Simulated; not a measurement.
# ZrSnB2O6, PBEsol: a self-consistent calculation at fixed positions

Program: an electronic-structure code (development build), plane waves with its own PAW datasets. The cell is a known structure type with other elements put in, then strained and with its atoms displaced. It was generated, and needn't be a real material.

## Input

Lengths are in Å, energies in eV and positions fractional. Keys for the starting density, mixing and convergence are left out.

```yaml
crystal:
  lattice:
    - [4.709615, 0.069357, 0.106341]
    - [-2.294742, 3.945949, -0.046854]
    - [0.073994, -2.645927, 5.136934]
  atoms:
    - { symbol: Zr, position: [0.005845, 0.007366, 0.99738] }
    - { symbol: Sn, position: [0.500004, 0.008597, 0.501877] }
    - { symbol: B, position: [0.243293, 0.489638, 0.733881] }
    - { symbol: B, position: [0.754763, 0.519022, 0.269537] }
    - { symbol: O, position: [0.518517, 0.476161, 0.736652] }
    - { symbol: O, position: [0.260916, 0.782274, 0.73081] }
    - { symbol: O, position: [0.944961, 0.199409, 0.728854] }
    - { symbol: O, position: [0.471891, 0.521871, 0.260327] }
    - { symbol: O, position: [0.741852, 0.214593, 0.258583] }
    - { symbol: O, position: [0.052903, 0.794309, 0.267696] }
kpoints:
  mp_grid: { grid: [5, 5, 4], shift: [0.0, 0.0, 0.5] }
magnetization:
  spin_polarized: false
scf:
  occupations: { method: cold, width: 0.1423 }
  lower_state_search: "off"
hamiltonian:
  pseudopotentials: { kind: paw }
  xc: pbesol
basis:
  ecutwfc: 420
```

## Result

- Free energy: -13753.5233 eV per cell, -1375.3523 eV per atom (its zero depends on the PAW datasets)
- Energy extrapolated to zero smearing: -13753.5253 eV per cell
- Valence electrons: 68
- k-points at the start of the run: 50
- Spin: not polarised

Electrons near each atom are the smooth valence density's integral over a sphere (radii in Å: Zr 1.40, Sn 1.40, B 1.15, O 0.95). The spheres may overlap, only waves up to 11 Å⁻¹ are summed, and the values aren't ionic charges.

| Atom | Electrons |
|---|---|
| Zr 1 | 10.30 |
| Sn 2 | 13.10 |
| B 3 | 5.96 |
| B 4 | 5.82 |
| O 5 | 6.00 |
| O 6 | 6.03 |
| O 7 | 5.94 |
| O 8 | 5.98 |
| O 9 | 5.99 |
| O 10 | 5.95 |

Long-wave Fourier components of the smooth valence density, as its integral over the cell times exp(-iG·r), in electrons:

| h k l | d, Å | Re | Im |
|---|---|---|---|
| 0 0 1 | 5.137 | -5.63 | 0.22 |
| 1 0 0 | 4.006 | -3.09 | -0.53 |
| 0 1 -1 | 3.851 | -3.11 | -0.37 |
| 1 -1 0 | 3.836 | -2.67 | 0.00 |
| 1 -1 1 | 3.604 | 8.01 | 0.63 |
| 1 0 -1 | 3.563 | 7.75 | 0.12 |
| 0 1 0 | 3.539 | 8.39 | -0.72 |
| 1 0 1 | 2.867 | 19.9 | -0.10 |
| 0 1 -2 | 2.765 | 19.8 | -0.61 |
| 1 -1 -1 | 2.725 | 19.6 | 0.32 |
| 0 0 2 | 2.569 | -13.5 | -0.81 |
| 1 -1 2 | 2.486 | 0.00 | 0.04 |
| 0 1 1 | 2.439 | -0.75 | 0.19 |
| 1 0 -2 | 2.418 | -0.38 | -0.40 |

This state isn't known to be the ground state.
